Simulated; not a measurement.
# K4O6Te2, r2SCAN: a self-consistent calculation at fixed positions

Program: an electronic-structure code (development build), plane waves with its own PAW datasets. The cell is strained, with displaced atoms. It was generated, and needn't be a real material. It carries a charge of +2 e.

## Input

Lengths are in Å, energies in eV and positions fractional. Keys for the starting density, mixing and convergence are left out.

```yaml
crystal:
  lattice:
    - [3.127225, 5.136296, -0.010679]
    - [-3.172497, 5.162433, 0.033577]
    - [-0.049825, 0.014884, 7.259284]
  atoms:
    - { symbol: K, position: [0.999479, 0.007882, 0.984741] }
    - { symbol: O, position: [0.294074, 0.105637, 0.265602] }
    - { symbol: O, position: [0.629483, 0.22646, 0.283005] }
    - { symbol: O, position: [0.084098, 0.643085, 0.255097] }
    - { symbol: O, position: [0.725578, 0.890325, 0.754637] }
    - { symbol: O, position: [0.348041, 0.758065, 0.736036] }
    - { symbol: O, position: [0.876849, 0.369087, 0.747432] }
    - { symbol: K, position: [0.353746, 0.317447, 0.632927] }
    - { symbol: K, position: [0.627327, 0.683996, 0.38877] }
    - { symbol: Te, position: [0.330487, 0.369132, 0.127615] }
    - { symbol: Te, position: [0.678772, 0.664612, 0.860249] }
    - { symbol: K, position: [0.959877, 0.015317, 0.504097] }
kpoints:
  mp_grid: { grid: [4, 4, 3], shift: [0.5, 0.0, 0.0] }
magnetization:
  spin_polarized: false
scf:
  occupations: { method: gaussian, width: 0.1023 }
  lower_state_search: "off"
hamiltonian:
  pseudopotentials: { kind: paw }
  xc: r2scan
total_charge: 2
basis:
  ecutwfc: 500
```

## Result

- Free energy: -23581.0970 eV per cell, -1965.0914 eV per atom (its zero depends on the PAW datasets)
- Energy extrapolated to zero smearing: -23581.0562 eV per cell
- Valence electrons: 102
- k-points at the start of the run: 24
- Spin: not polarised

Electrons near each atom are the smooth valence density's integral over a sphere (radii in Å: K 1.40, O 0.95, Te 1.40). The spheres may overlap, only waves up to 11 Å⁻¹ are summed, and the values aren't ionic charges.

| Atom | Electrons |
|---|---|
| K 1 | 7.85 |
| O 2 | 5.50 |
| O 3 | 5.54 |
| O 4 | 5.59 |
| O 5 | 5.84 |
| O 6 | 5.52 |
| O 7 | 5.65 |
| K 8 | 7.81 |
| K 9 | 7.81 |
| Te 10 | 14.39 |
| Te 11 | 15.04 |
| K 12 | 7.87 |

Long-wave Fourier components of the smooth valence density, as the integral over the cell of the density times exp(-iG·r), in electrons:

| h k l | d, Å | Re | Im |
|---|---|---|---|
| 0 0 1 | 7.259 | 4.97 | 2.64 |
| 0 1 0 | 5.394 | -4.20 | 1.08 |
| 1 0 0 | 5.353 | -7.48 | 2.29 |
| 1 1 0 | 5.149 | -4.26 | 3.29 |
| 0 1 1 | 4.359 | -20.3 | 1.92 |
| 1 0 -1 | 4.328 | 17.3 | -3.08 |
| 0 1 -1 | 4.301 | 8.64 | 0.40 |
| 1 0 1 | 4.289 | -17.0 | -0.58 |
| 1 1 1 | 4.208 | 15.1 | 0.65 |
| 1 1 -1 | 4.191 | -21.6 | 0.83 |
| 0 0 2 | 3.629 | -19.5 | 3.16 |
| 1 -1 0 | 3.150 | 26.7 | 2.33 |
| 0 1 2 | 3.031 | -12.2 | 1.84 |
| 1 2 0 | 3.025 | 29.4 | -2.83 |

This state isn't known to be the ground state.
